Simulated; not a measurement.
# B4Lu2, r2SCAN with spin-orbit coupling: a self-consistent calculation at fixed positions

Program: an electronic-structure code (development build), plane waves with its own PAW datasets. The cell is strained, with displaced atoms. It was generated, and needn't be a real material.

## Input

Lengths are in Å, energies in eV and positions fractional. Keys for the starting density, mixing and convergence are left out.

```yaml
crystal:
  lattice:
    - [4.748885, 2.741493, 0.010977]
    - [-1.582739, 2.741108, -5.3e-05]
    - [0.0063, 0.003567, 3.613365]
  atoms:
    - { symbol: B, position: [0.178505, 0.491878, 0.492435] }
    - { symbol: B, position: [0.646998, 0.977972, 0.52691] }
    - { symbol: B, position: [0.323995, 0.967298, 0.495384] }
    - { symbol: B, position: [0.844921, 0.500864, 0.543461] }
    - { symbol: Lu, position: [0.998253, 0.010274, 0.977014] }
    - { symbol: Lu, position: [0.470028, 0.457971, 0.989612] }
kpoints:
  mp_grid: { grid: [4, 6, 5], shift: [0.5, 0.5, 0.0] }
magnetization:
  noncollinear: true
  spin_orbit: true
scf:
  occupations: { method: fermi_dirac, width: 0.0801 }
hamiltonian:
  pseudopotentials: { kind: paw_fr }
  xc: r2scan
basis:
  ecutwfc: 500
```

## Result

- Free energy: -30067.6317 eV per cell, -5011.2720 eV per atom (its zero depends on the PAW datasets)
- Energy extrapolated to zero smearing: -30067.6170 eV per cell
- Valence electrons: 62
- k-points at the start of the run: 60
- Spin: spinor wavefunctions, with every site's spin moment under 0.01 μB

Electrons near each atom are the smooth valence density's integral over a sphere (radii in Å: B 1.15, Lu 1.40). The spheres may overlap, only waves up to 11 Å⁻¹ are summed, and the values aren't ionic charges.

| Atom | Electrons |
|---|---|
| B 1 | 3.37 |
| B 2 | 3.12 |
| B 3 | 3.40 |
| B 4 | 3.11 |
| Lu 5 | 23.37 |
| Lu 6 | 23.40 |

Long-wave Fourier components of the smooth valence density, as the integral over the cell of the density times exp(-iG·r), in electrons:

| h k l | d, Å | Re | Im |
|---|---|---|---|
| 1 0 0 | 5.483 | 0.25 | -4.29 |
| 0 0 1 | 3.613 | 30.7 | 4.70 |
| 0 1 0 | 3.165 | 0.53 | -5.32 |
| 1 0 1 | 3.023 | -0.21 | -1.25 |
| 1 0 -1 | 3.012 | 0.73 | -4.15 |
| 2 0 0 | 2.742 | 29.1 | 6.35 |
| 1 -1 0 | 2.741 | 29.9 | 0.24 |
| 1 1 0 | 2.741 | 28.4 | 5.99 |
| 0 1 -1 | 2.381 | -0.03 | -6.15 |
| 0 1 1 | 2.381 | 0.73 | -3.94 |
| 2 0 1 | 2.188 | 27.1 | 8.02 |
| 1 -1 1 | 2.186 | 28.6 | 2.50 |
| 1 1 1 | 2.186 | 27.0 | 7.92 |
| 1 -1 -1 | 2.182 | 28.5 | -2.83 |

This state isn't known to be the ground state.
